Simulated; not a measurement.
# PtBr2, r2SCAN50: a self-consistent calculation at fixed positions

Program: an electronic-structure code (development build), plane waves with its own PAW datasets. The system is an isolated atom, molecule or cluster in a periodic box.

## Input

Lengths are in Å, energies in eV and positions fractional. Keys for the starting density, mixing and convergence are left out.

```yaml
crystal:
  lattice:
    - [13.839966, 0.0, 0.0]
    - [0.0, 13.839966, 0.0]
    - [0.0, 0.0, 13.839966]
  atoms:
    - { symbol: Pt, position: [0.5, 0.5, 0.5] }
    - { symbol: Br, position: [0.5, 0.5, 0.330825106] }
    - { symbol: Br, position: [0.669174894, 0.5, 0.5] }
kpoints:
  mp_grid: { grid: [1, 1, 1], shift: [0, 0, 0] }
magnetization:
  spin_polarized: false
scf:
  occupations: { method: fermi_dirac }
hamiltonian:
  pseudopotentials: { kind: paw }
  xc: r2scan50
basis:
  ecutwfc: 500
```

## Result

- Free energy: -18111.8282 eV per cell, -6037.2761 eV per atom (its zero depends on the PAW datasets)
- Valence electrons: 32
- k-points at the start of the run: 1
- Spin: not polarised

Electrons near each atom are the smooth valence density's integral over a sphere (radii in Å: Pt 1.40, Br 1.40). The spheres may overlap, only waves up to 11 Å⁻¹ are summed, and the values aren't ionic charges.

| Atom | Electrons |
|---|---|
| Pt 1 | 16.84 |
| Br 2 | 6.10 |
| Br 3 | 6.10 |

Long-wave Fourier components of the smooth valence density, as its integral over the cell times exp(-iG·r), in electrons:

| h k l | d, Å | Re | Im |
|---|---|---|---|
| 0 0 1 | 13.840 | -27.5 | -6.05 |
| 0 1 0 | 13.840 | -30.9 | 0.00 |
| 1 0 0 | 13.840 | -27.5 | 6.05 |
| 0 1 1 | 9.786 | 26.5 | 5.78 |
| 0 1 -1 | 9.786 | 26.5 | -5.78 |
| 1 0 1 | 9.786 | 23.2 | 0.00 |
| 1 0 -1 | 9.786 | 23.3 | -11.6 |
| 1 1 0 | 9.786 | 26.5 | -5.78 |
| 1 -1 0 | 9.786 | 26.5 | -5.78 |
| 1 1 1 | 7.990 | -22.5 | 0.00 |
| 1 1 -1 | 7.990 | -22.6 | 11.1 |
| 1 -1 1 | 7.990 | -22.5 | 0.00 |
| 1 -1 -1 | 7.990 | -22.6 | 11.1 |
| 0 0 2 | 6.920 | 18.9 | 5.28 |

This state isn't known to be the ground state.
